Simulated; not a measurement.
# Ba3As4Li4, PBE: a self-consistent calculation at fixed positions

Program: an electronic-structure code (development build), plane waves with its own PAW datasets. The cell is strained, with displaced atoms. It was generated, and needn't be a real material.

## Input

Lengths are in Å, energies in eV and positions fractional. Keys for the starting density, mixing and convergence are left out.

```yaml
crystal:
  lattice:
    - [0.145494, 6.965402, 0.038629]
    - [4.551031, 0.095395, -0.06992]
    - [2.464537, 3.488281, -7.801351]
  atoms:
    - { symbol: Ba, position: [0.04023, 0.022735, 0.006296] }
    - { symbol: Ba, position: [0.612336, 0.106203, 0.720908] }
    - { symbol: Ba, position: [0.375355, 0.890622, 0.273123] }
    - { symbol: As, position: [0.683862, 0.510507, 0.996848] }
    - { symbol: As, position: [0.318253, 0.52586, 0.991574] }
    - { symbol: As, position: [0.208432, 0.268541, 0.552515] }
    - { symbol: As, position: [0.777908, 0.75831, 0.418361] }
    - { symbol: Li, position: [0.597493, 0.321221, 0.329789] }
    - { symbol: Li, position: [0.028423, 0.338466, 0.365281] }
    - { symbol: Li, position: [0.380462, 0.664506, 0.65438] }
    - { symbol: Li, position: [0.960521, 0.702044, 0.682037] }
kpoints:
  mp_grid: { grid: [3, 4, 3], shift: [0.0, 0.0, 0.0] }
magnetization:
  spin_polarized: false
scf:
  occupations: { method: fermi_dirac }
  lower_state_search: "off"
hamiltonian:
  pseudopotentials: { kind: paw }
  xc: pbe
basis:
  ecutwfc: 420
```

## Result

- Free energy: -38100.7146 eV per cell, -3463.7013 eV per atom (its zero depends on the PAW datasets)
- Energy extrapolated to zero smearing: -38100.6950 eV per cell
- Valence electrons: 102
- k-points at the start of the run: 19
- Spin: not polarised

Electrons near each atom are the smooth valence density's integral over a sphere (radii in Å: Ba 1.40, As 1.40, Li 1.40). The spheres may overlap, only waves up to 11 Å⁻¹ are summed, and the values aren't ionic charges.

| Atom | Electrons |
|---|---|
| Ba 1 | 7.46 |
| Ba 2 | 7.45 |
| Ba 3 | 7.46 |
| As 4 | 14.08 |
| As 5 | 14.19 |
| As 6 | 14.12 |
| As 7 | 14.07 |
| Li 8 | 2.81 |
| Li 9 | 2.85 |
| Li 10 | 2.77 |
| Li 11 | 2.69 |

Long-wave Fourier components of the smooth valence density, as its integral over the cell times exp(-iG·r), in electrons:

| h k l | d, Å | Re | Im |
|---|---|---|---|
| 0 0 1 | 7.783 | 2.24 | -1.44 |
| 1 0 0 | 6.383 | -8.04 | -2.06 |
| 1 0 1 | 6.326 | -5.12 | -1.21 |
| 0 1 1 | 4.401 | -6.82 | 1.55 |
| 0 1 0 | 4.329 | -14.5 | 2.26 |
| 1 0 -1 | 4.184 | -12.9 | -0.12 |
| 1 0 2 | 4.136 | -9.68 | -4.73 |
| 0 0 2 | 3.891 | 30.7 | 4.13 |
| 1 1 1 | 3.882 | 26.1 | -2.21 |
| 1 -1 0 | 3.735 | 24.1 | 2.81 |
| 1 1 2 | 3.501 | 0.46 | -6.73 |
| 2 0 1 | 3.480 | 11.8 | 1.67 |
| 0 1 2 | 3.473 | -35.2 | -3.20 |
| 1 1 0 | 3.447 | -7.83 | -1.38 |

This state isn't known to be the ground state.
